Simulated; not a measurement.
# C3H8, a composed functional: a self-consistent calculation at fixed positions

Program: an electronic-structure code (development build), plane waves with its own PAW datasets. The system is an isolated atom, molecule or cluster in a periodic box.

## Input

Lengths are in Å, energies in eV and positions fractional. Keys for the starting density, mixing and convergence are left out.

```yaml
crystal:
  lattice:
    - [12.409211, 0.0, 0.0]
    - [0.0, 12.725043, 0.0]
    - [0.0, 0.0, 13.273283]
  atoms:
    - { symbol: C, position: [0.546182438, 0.546910338, 0.397361488] }
    - { symbol: C, position: [0.53244487, 0.547935627, 0.510564068] }
    - { symbol: C, position: [0.478726188, 0.448001998, 0.548143736] }
    - { symbol: H, position: [0.599723874, 0.492975599, 0.382616672] }
    - { symbol: H, position: [0.560257396, 0.615455964, 0.379939924] }
    - { symbol: H, position: [0.467987333, 0.524735958, 0.368660817] }
    - { symbol: H, position: [0.474798747, 0.613566831, 0.540129104] }
    - { symbol: H, position: [0.605668762, 0.564209665, 0.546571383] }
    - { symbol: H, position: [0.484401746, 0.442556998, 0.631339183] }
    - { symbol: H, position: [0.518840085, 0.384544036, 0.520848233] }
    - { symbol: H, position: [0.394331238, 0.44417552, 0.524411327] }
kpoints:
  mp_grid: { grid: [1, 1, 1], shift: [0.0, 0.0, 0.0] }
magnetization:
  spin_polarized: false
scf:
  occupations: { method: fermi_dirac }
  lower_state_search: "off"
hamiltonian:
  pseudopotentials: { kind: paw }
  xc: { exchange: { rpbe: 0.16, slater: 0.84 }, correlation: pbesol }
basis:
  ecutwfc: 420
```

## Result

- Free energy: -844.7807 eV per cell, -76.7982 eV per atom (its zero depends on the PAW datasets)
- Energy extrapolated to zero smearing: -844.7807 eV per cell
- Valence electrons: 20
- k-points at the start of the run: 1
- Spin: not polarised

Electrons near each atom are the smooth valence density's integral over a sphere (radii in Å: C 1.06, H 0.66). The spheres may overlap, only waves up to 11 Å⁻¹ are summed, and the values aren't ionic charges.

| Atom | Electrons |
|---|---|
| C 1 | 4.98 |
| C 2 | 4.65 |
| C 3 | 4.70 |
| H 4 | 1.02 |
| H 5 | 1.11 |
| H 6 | 0.87 |
| H 7 | 0.78 |
| H 8 | 0.92 |
| H 9 | 0.84 |
| H 10 | 0.96 |
| H 11 | 0.85 |

Long-wave Fourier components of the smooth valence density, as its integral over the cell times exp(-iG·r), in electrons:

| h k l | d, Å | Re | Im |
|---|---|---|---|
| 0 0 1 | 13.273 | -17.3 | -1.44 |
| 0 1 0 | 12.725 | -18.0 | 1.49 |
| 1 0 0 | 12.409 | -18.5 | 1.97 |
| 0 1 1 | 9.186 | 17.1 | 0.23 |
| 0 1 -1 | 9.186 | 13.9 | -2.53 |
| 1 0 1 | 9.065 | 17.2 | -0.32 |
| 1 0 -1 | 9.065 | 14.7 | -2.81 |
| 1 1 0 | 8.884 | 15.4 | -3.12 |
| 1 -1 0 | 8.884 | 17.8 | -0.46 |
| 1 1 1 | 7.383 | -15.9 | 1.42 |
| 1 1 -1 | 7.383 | -10.7 | 3.49 |
| 1 -1 1 | 7.383 | -15.0 | -0.96 |
| 1 -1 -1 | 7.383 | -15.7 | 1.74 |
| 0 0 2 | 6.637 | 10.8 | 1.27 |

This state isn't known to be the ground state.
